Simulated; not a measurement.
# Co4Mn6, a composed functional: a self-consistent calculation at fixed positions

Program: an electronic-structure code (development build), plane waves with its own PAW datasets. The cell is a known structure type with other elements put in, at an estimated volume. It was generated, and needn't be a real material.

## Input

Lengths are in Å, energies in eV and positions fractional. Keys for the starting density, mixing and convergence are left out.

```yaml
crystal:
  lattice:
    - [-4.17871828, 0.0, 2.43227563]
    - [4.17871828, 0.0, 2.43227563]
    - [0.0, 6.08622066, 2.43227563]
  atoms:
    - { symbol: Co, position: [0.767, 0.125, 0.108] }
    - { symbol: Co, position: [0.233, 0.875, 0.892] }
    - { symbol: Co, position: [0.875, 0.017, 0.608] }
    - { symbol: Co, position: [0.625, 0.483, 0.392] }
    - { symbol: Mn, position: [0.52, 0.52, 0.0] }
    - { symbol: Mn, position: [0.27, 0.77, 0.5] }
    - { symbol: Mn, position: [0.193, 0.567, 0.24] }
    - { symbol: Mn, position: [0.807, 0.433, 0.76] }
    - { symbol: Mn, position: [0.317, 0.443, 0.74] }
    - { symbol: Mn, position: [0.183, 0.057, 0.26] }
kpoints:
  mp_grid: { grid: [5, 5, 3], shift: [0.5, 0.5, 0.0] }
magnetization:
  spin_polarized: false
scf:
  occupations: { method: fermi_dirac, width: 0.0313 }
  lower_state_search: "off"
hamiltonian:
  pseudopotentials: { kind: paw }
  xc:
    exchange: { pbe: { weight: 1.0, kappa: 0.676, mu: 0.1995 } }
    correlation: lda
basis:
  ecutwfc: 420
```

## Result

- Free energy: -44080.5456 eV per cell, -4408.0546 eV per atom (its zero depends on the PAW datasets)
- Energy extrapolated to zero smearing: -44080.5154 eV per cell
- Valence electrons: 158
- k-points at the start of the run: 24
- Spin: not polarised

Electrons near each atom are the smooth valence density's integral over a sphere (radii in Å: Co 1.39, Mn 1.40). The spheres may overlap, only waves up to 11 Å⁻¹ are summed, and the values aren't ionic charges.

| Atom | Electrons |
|---|---|
| Co 1 | 16.63 |
| Co 2 | 16.63 |
| Co 3 | 16.63 |
| Co 4 | 16.63 |
| Mn 5 | 15.46 |
| Mn 6 | 15.46 |
| Mn 7 | 15.33 |
| Mn 8 | 15.33 |
| Mn 9 | 15.33 |
| Mn 10 | 15.33 |

Long-wave Fourier components of the smooth valence density, as its integral over the cell times exp(-iG·r), in electrons:

| h k l | d, Å | Re | Im |
|---|---|---|---|
| 0 1 0 | 3.974 | -12.4 | 1.99 |
| 0 1 1 | 3.974 | -1.99 | -12.4 |
| 1 0 0 | 3.974 | -1.99 | -12.4 |
| 1 0 1 | 3.974 | -12.4 | 1.99 |
| 1 -1 1 | 3.445 | -5.75 | 0.00 |
| 1 -1 -1 | 3.445 | -5.75 | 0.00 |
| 0 0 2 | 3.043 | -9.94 | 0.00 |
| 0 1 2 | 2.920 | -2.75 | -3.78 |
| 0 1 -1 | 2.920 | 3.78 | -2.75 |
| 1 0 2 | 2.920 | 3.78 | -2.75 |
| 1 0 -1 | 2.920 | -2.75 | -3.78 |
| 1 -1 2 | 2.460 | 37.4 | 0.00 |
| 1 -1 -2 | 2.460 | -37.4 | 0.00 |
| 1 -2 0 | 2.371 | -15.2 | 18.7 |

This state isn't known to be the ground state.
